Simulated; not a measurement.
# SrCu4Si2, PBE: a self-consistent calculation at fixed positions

Program: an electronic-structure code (development build), plane waves with its own PAW datasets. The cell is a crystal's, with a point defect. It was generated, and needn't be a real material.

## Input

Lengths are in Å, energies in eV and positions fractional. Keys for the starting density, mixing and convergence are left out.

```yaml
crystal:
  lattice:
    - [4.230032, -0.003522, 0.017532]
    - [-2.118066, 3.650737, -0.0011]
    - [0.03289, -2.417068, 7.380104]
  atoms:
    - { symbol: Sr, position: [0.017867, 0.008074, 0.993154] }
    - { symbol: Cu, position: [0.159892, 0.303332, 0.425616], spin: 1, spin_axis: [-0.69107, -0.31218, -0.65189] }
    - { symbol: Si, position: [0.865311, 0.686449, 0.565203] }
    - { symbol: Cu, position: [0.434028, 0.861396, 0.312748], spin: 1, spin_axis: [-0.82757, -0.37931, 0.41383] }
    - { symbol: Cu, position: [0.552278, 0.133665, 0.696068], spin: 1, spin_axis: [-0.17227, 0.60695, 0.77584] }
    - { symbol: Si, position: [0.228269, 0.512678, 0.755469] }
    - { symbol: Cu, position: [0.777792, 0.511486, 0.237581], spin: 1, spin_axis: [0.91131, -0.39927, -0.10046] }
kpoints:
  mp_grid: { grid: [5, 5, 3], shift: [0.0, 0.5, 0.0] }
magnetization:
  noncollinear: true
  spin_orbit: false
scf:
  occupations: { method: fermi_dirac }
hamiltonian:
  pseudopotentials: { kind: paw }
  xc: pbe
basis:
  ecutwfc: 420
```

## Result

- Free energy: -31316.1013 eV per cell, -4473.7288 eV per atom (its zero depends on the PAW datasets)
- Energy extrapolated to zero smearing: -31316.0411 eV per cell
- Valence electrons: 94
- k-points at the start of the run: 75
- Spin: spinor wavefunctions, with every site's spin moment under 0.01 μB

Electrons near each atom are the smooth valence density's integral over a sphere (radii in Å: Sr 1.40, Cu 1.40, Si 1.40). The spheres may overlap, only waves up to 11 Å⁻¹ are summed, and the values aren't ionic charges.

| Atom | Electrons |
|---|---|
| Sr 1 | 8.17 |
| Cu 2 | 18.69 |
| Si 3 | 3.39 |
| Cu 4 | 18.56 |
| Cu 5 | 18.73 |
| Si 6 | 3.46 |
| Cu 7 | 18.63 |

Long-wave Fourier components of the smooth valence density, as its integral over the cell times exp(-iG·r), in electrons:

| h k l | d, Å | Re | Im |
|---|---|---|---|
| 0 0 1 | 7.385 | -21.9 | -20.9 |
| 0 0 2 | 3.692 | -24.6 | 11.0 |
| 1 0 0 | 3.614 | -11.1 | -0.13 |
| 1 -1 0 | 3.610 | -13.7 | -4.25 |
| 0 1 -1 | 3.598 | -13.6 | -5.87 |
| 1 -1 1 | 3.482 | 8.58 | -13.6 |
| 0 1 0 | 3.470 | 3.03 | -11.9 |
| 1 0 -1 | 3.463 | 7.65 | 18.1 |
| 1 0 1 | 3.065 | 6.68 | 5.40 |
| 1 -1 -1 | 3.048 | 2.59 | -8.44 |
| 0 1 -2 | 3.041 | 5.50 | -7.88 |
| 1 -1 2 | 2.830 | 9.47 | 25.9 |
| 0 1 1 | 2.823 | 15.5 | 26.2 |
| 1 0 -2 | 2.808 | 6.88 | -24.4 |

This state isn't known to be the ground state.
